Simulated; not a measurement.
# Gd2Cu2Ga6, PBE: a self-consistent calculation at fixed positions

Program: an electronic-structure code (development build), plane waves with its own PAW datasets. The cell is a slab in vacuum. It was generated, and needn't be a real material.

## Input

Lengths are in Å, energies in eV and positions fractional. Keys for the starting density, mixing and convergence are left out.

```yaml
crystal:
  lattice:
    - [5.903613, 0.0, 0.0]
    - [-1.216479, -3.777685, 0.0]
    - [0.0, 0.0, 20.26649]
  atoms:
    - { symbol: Gd, position: [0.863203, 0.858621, 0.061085] }
    - { symbol: Gd, position: [0.078094, 0.02578, 0.231198] }
    - { symbol: Cu, position: [0.099995, 0.543717, 0.12847] }
    - { symbol: Cu, position: [0.414394, 0.745001, 0.313336] }
    - { symbol: Ga, position: [0.286968, 0.625872, 0.00965] }
    - { symbol: Ga, position: [0.518317, 0.798882, 0.199778] }
    - { symbol: Ga, position: [0.378665, 0.178057, 0.106757] }
    - { symbol: Ga, position: [0.710319, 0.410143, 0.286567] }
    - { symbol: Ga, position: [0.741606, 0.353396, 0.175548] }
    - { symbol: Ga, position: [0.993762, 0.473105, 0.359921] }
kpoints:
  mp_grid: { grid: [3, 5, 1], shift: [0.5, 0.0, 0.0] }
magnetization:
  spin_polarized: false
scf:
  occupations: { method: fermi_dirac }
  lower_state_search: "off"
hamiltonian:
  pseudopotentials: { kind: paw }
  xc: pbe
basis:
  ecutwfc: 420
```

## Result

- Free energy: -54597.6472 eV per cell, -5459.7647 eV per atom (its zero depends on the PAW datasets)
- Energy extrapolated to zero smearing: -54596.7649 eV per cell
- Valence electrons: 152
- k-points at the start of the run: 8
- Spin: not polarised

Electrons near each atom are the smooth valence density's integral over a sphere (radii in Å: Gd 1.40, Cu 1.40, Ga 1.40). The spheres may overlap, only waves up to 11 Å⁻¹ are summed, and the values aren't ionic charges.

| Atom | Electrons |
|---|---|
| Gd 1 | 15.92 |
| Gd 2 | 15.91 |
| Cu 3 | 18.97 |
| Cu 4 | 18.39 |
| Ga 5 | 11.79 |
| Ga 6 | 12.34 |
| Ga 7 | 12.18 |
| Ga 8 | 12.40 |
| Ga 9 | 12.78 |
| Ga 10 | 11.94 |

Long-wave Fourier components of the smooth valence density, as its integral over the cell times exp(-iG·r), in electrons:

| h k l | d, Å | Re | Im |
|---|---|---|---|
| 0 0 1 | 20.267 | 45.8 | -110 |
| 0 0 2 | 10.133 | -33.9 | -34.3 |
| 0 0 3 | 6.755 | 7.19 | -5.35 |
| 1 0 0 | 5.619 | 7.74 | -9.77 |
| 1 0 1 | 5.415 | 5.21 | -11.1 |
| 1 0 -1 | 5.415 | 7.85 | -6.15 |
| 0 0 4 | 5.067 | -6.87 | -22.8 |
| 1 0 2 | 4.914 | 7.18 | -18.1 |
| 1 0 -2 | 4.914 | 11.3 | -0.18 |
| 1 0 3 | 4.320 | -13.1 | -22.9 |
| 1 0 -3 | 4.320 | 0.69 | 11.0 |
| 0 0 5 | 4.053 | -11.0 | 8.28 |
| 0 1 0 | 3.778 | -20.1 | 20.3 |
| 1 0 4 | 3.763 | -15.6 | 7.70 |

This state isn't known to be the ground state.
